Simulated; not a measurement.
# InNSc3, r2SCAN: a self-consistent calculation at fixed positions

Program: an electronic-structure code (development build), plane waves with its own PAW datasets. The cell matches entry 1533894 of the Crystallography Open Database, at 0.999 times its volume per atom.

## Input

Lengths are in Å, energies in eV and positions fractional. Keys for the starting density, mixing and convergence are left out.

```yaml
crystal:
  lattice:
    - [4.446195, 0.0, 0.0]
    - [0.0, 4.446195, 0.0]
    - [0.0, 0.0, 4.446195]
  atoms:
    - { symbol: In, position: [0.0, 0.0, 0.0] }
    - { symbol: "N", position: [0.5, 0.5, 0.5] }
    - { symbol: Sc, position: [0.5, 0.5, 0.0] }
    - { symbol: Sc, position: [0.0, 0.5, 0.5] }
    - { symbol: Sc, position: [0.5, 0.0, 0.5] }
kpoints:
  mp_grid: { grid: [4, 4, 4], shift: [0.0, 0.0, 0.0] }
magnetization:
  spin_polarized: false
scf:
  occupations: { method: gaussian, width: 0.0226 }
  lower_state_search: "off"
hamiltonian:
  pseudopotentials: { kind: paw }
  xc: r2scan
basis:
  ecutwfc: 500
```

## Result

- Free energy: -12424.8082 eV per cell, -2484.9616 eV per atom (its zero depends on the PAW datasets)
- Energy extrapolated to zero smearing: -12424.8073 eV per cell
- Valence electrons: 51
- k-points at the start of the run: 10
- Spin: not polarised

Electrons near each atom are the smooth valence density's integral over a sphere (radii in Å: In 1.40, N 1.02, Sc 1.40). The spheres may overlap, only waves up to 11 Å⁻¹ are summed, and the values aren't ionic charges.

| Atom | Electrons |
|---|---|
| In 1 | 11.68 |
| N 2 | 4.97 |
| Sc 3 | 9.68 |
| Sc 4 | 9.68 |
| Sc 5 | 9.68 |

Long-wave Fourier components of the smooth valence density, as its integral over the cell times exp(-iG·r), in electrons:

| h k l | d, Å | Re | Im |
|---|---|---|---|
| 0 0 1 | 4.446 | -2.50 | 0.00 |
| 0 1 0 | 4.446 | -2.50 | 0.00 |
| 1 0 0 | 4.446 | -2.50 | 0.00 |
| 0 1 1 | 3.144 | 4.97 | 0.00 |
| 0 1 -1 | 3.144 | 4.97 | 0.00 |
| 1 0 1 | 3.144 | 4.97 | 0.00 |
| 1 0 -1 | 3.144 | 4.97 | 0.00 |
| 1 1 0 | 3.144 | 4.97 | 0.00 |
| 1 -1 0 | 3.144 | 4.97 | 0.00 |
| 1 1 1 | 2.567 | 19.8 | 0.00 |
| 1 1 -1 | 2.567 | 19.8 | 0.00 |
| 1 -1 1 | 2.567 | 19.8 | 0.00 |
| 1 -1 -1 | 2.567 | 19.8 | 0.00 |
| 0 0 2 | 2.223 | 22.0 | 0.00 |

This state isn't known to be the ground state.
